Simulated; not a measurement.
# Cl8Ba4, PBE: a self-consistent calculation at fixed positions

Program: an electronic-structure code (development build), plane waves with its own PAW datasets. The cell is a known structure type with other elements put in, then strained and with its atoms displaced. It was generated, and needn't be a real material.

## Input

Lengths are in Å, energies in eV and positions fractional. Keys for the starting density, mixing and convergence are left out.

```yaml
crystal:
  lattice:
    - [8.219794, 0.123299, 0.072636]
    - [0.073836, 4.585384, 0.049473]
    - [0.087056, 0.099015, 9.370551]
  atoms:
    - { symbol: Cl, position: [0.043078, 0.232452, 0.859353] }
    - { symbol: Cl, position: [0.456489, 0.807731, 0.350845] }
    - { symbol: Cl, position: [0.516374, 0.292665, 0.670168] }
    - { symbol: Cl, position: [0.9883, 0.734094, 0.158899] }
    - { symbol: Ba, position: [0.237445, 0.237119, 0.109053] }
    - { symbol: Ba, position: [0.245864, 0.791179, 0.615334] }
    - { symbol: Ba, position: [0.760324, 0.272381, 0.383583] }
    - { symbol: Ba, position: [0.745002, 0.751324, 0.888129] }
    - { symbol: Cl, position: [0.144705, 0.235973, 0.429147] }
    - { symbol: Cl, position: [0.35608, 0.747758, 0.918175] }
    - { symbol: Cl, position: [0.662693, 0.238383, 0.071043] }
    - { symbol: Cl, position: [0.854919, 0.739213, 0.58286] }
kpoints:
  mp_grid: { grid: [3, 4, 2], shift: [0.5, 0.5, 0.5] }
magnetization:
  spin_polarized: false
scf:
  occupations: { method: fermi_dirac }
  lower_state_search: "off"
hamiltonian:
  pseudopotentials: { kind: paw }
  xc: pbe
basis:
  ecutwfc: 420
```

## Result

- Free energy: -32464.2485 eV per cell, -2705.3540 eV per atom (its zero depends on the PAW datasets)
- Energy extrapolated to zero smearing: -32464.2485 eV per cell
- Valence electrons: 96
- k-points at the start of the run: 12
- Spin: not polarised

Electrons near each atom are the smooth valence density's integral over a sphere (radii in Å: Cl 1.28, Ba 1.40). The spheres may overlap, only waves up to 11 Å⁻¹ are summed, and the values aren't ionic charges.

| Atom | Electrons |
|---|---|
| Cl 1 | 6.24 |
| Cl 2 | 6.22 |
| Cl 3 | 6.21 |
| Cl 4 | 6.23 |
| Ba 5 | 7.36 |
| Ba 6 | 7.36 |
| Ba 7 | 7.31 |
| Ba 8 | 7.34 |
| Cl 9 | 6.29 |
| Cl 10 | 6.27 |
| Cl 11 | 6.28 |
| Cl 12 | 6.27 |

Long-wave Fourier components of the smooth valence density, as the integral over the cell of the density times exp(-iG·r), in electrons:

| h k l | d, Å | Re | Im |
|---|---|---|---|
| 0 0 1 | 9.368 | 1.08 | 0.97 |
| 1 0 0 | 8.216 | 1.69 | -1.97 |
| 1 0 1 | 6.231 | 0.72 | -1.56 |
| 1 0 -1 | 6.124 | 0.21 | 2.65 |
| 0 0 2 | 4.684 | 8.19 | 0.96 |
| 0 1 0 | 4.583 | 2.19 | -0.23 |
| 0 1 1 | 4.151 | -7.35 | -2.03 |
| 2 0 0 | 4.108 | -8.72 | -0.64 |
| 1 0 2 | 4.100 | -3.03 | -1.30 |
| 0 1 -1 | 4.083 | 6.64 | 0.26 |
| 1 1 0 | 4.056 | -0.25 | -4.34 |
| 1 0 -2 | 4.039 | 5.82 | 1.58 |
| 1 -1 0 | 3.951 | -0.58 | -2.61 |
| 2 0 1 | 3.787 | -3.33 | -2.67 |

This state isn't known to be the ground state.
